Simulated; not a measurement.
# Li2V4Rb2, PBE: a self-consistent calculation at fixed positions

Program: an electronic-structure code (development build), plane waves with its own PAW datasets. The cell is a known structure type with other elements put in, then strained and with its atoms displaced. It was generated, and needn't be a real material.

## Input

Lengths are in Å, energies in eV and positions fractional. Keys for the starting density, mixing and convergence are left out.

```yaml
crystal:
  lattice:
    - [-0.060267, 3.870846, -0.072952]
    - [6.826616, -2.039827, 0.114078]
    - [-0.078567, 0.12795, -6.832252]
  atoms:
    - { symbol: Li, position: [0.108677, 0.20477, 0.246651] }
    - { symbol: Li, position: [0.890497, 0.794019, 0.747488] }
    - { symbol: V, position: [0.998943, 0.996278, 0.000187] }
    - { symbol: V, position: [0.003903, 0.998398, 0.501062] }
    - { symbol: V, position: [0.290931, 0.601119, 0.748958] }
    - { symbol: V, position: [0.703034, 0.397004, 0.24514] }
    - { symbol: Rb, position: [0.629743, 0.250908, 0.749332] }
    - { symbol: Rb, position: [0.376386, 0.739606, 0.250664] }
kpoints:
  mp_grid: { grid: [5, 3, 3], shift: [0.5, 0.5, 0.0] }
magnetization:
  spin_polarized: false
scf:
  occupations: { method: fermi_dirac }
  lower_state_search: "off"
hamiltonian:
  pseudopotentials: { kind: paw }
  xc: pbe
basis:
  ecutwfc: 420
```

## Result

- Free energy: -18573.9317 eV per cell, -2321.7415 eV per atom (its zero depends on the PAW datasets)
- Energy extrapolated to zero smearing: -18573.5417 eV per cell
- Valence electrons: 76
- k-points at the start of the run: 23
- Spin: not polarised

Electrons near each atom are the smooth valence density's integral over a sphere (radii in Å: Li 1.40, V 1.40, Rb 1.40). The spheres may overlap, only waves up to 11 Å⁻¹ are summed, and the values aren't ionic charges.

| Atom | Electrons |
|---|---|
| Li 1 | 3.51 |
| Li 2 | 3.54 |
| V 3 | 11.79 |
| V 4 | 11.78 |
| V 5 | 11.66 |
| V 6 | 11.67 |
| Rb 7 | 7.60 |
| Rb 8 | 7.60 |

Long-wave Fourier components of the smooth valence density, as its integral over the cell times exp(-iG·r), in electrons:

| h k l | d, Å | Re | Im |
|---|---|---|---|
| 0 0 1 | 6.827 | 0.24 | 0.07 |
| 0 1 0 | 6.793 | 5.68 | 0.28 |
| 0 1 -1 | 4.869 | 4.64 | -0.53 |
| 0 1 1 | 4.763 | -5.07 | 0.16 |
| 1 -1 0 | 3.750 | 8.55 | -0.24 |
| 1 0 0 | 3.690 | 9.78 | -0.12 |
| 0 0 2 | 3.414 | -13.7 | -0.96 |
| 0 2 0 | 3.396 | 10.0 | 0.08 |
| 1 -1 1 | 3.346 | -7.48 | -0.61 |
| 1 0 1 | 3.287 | 7.70 | 1.03 |
| 1 -1 -1 | 3.230 | 7.34 | 0.38 |
| 1 0 -1 | 3.207 | -7.68 | 0.05 |
| 0 1 -2 | 3.078 | 29.7 | 0.03 |
| 0 2 -1 | 3.068 | -13.3 | 0.30 |

This state isn't known to be the ground state.
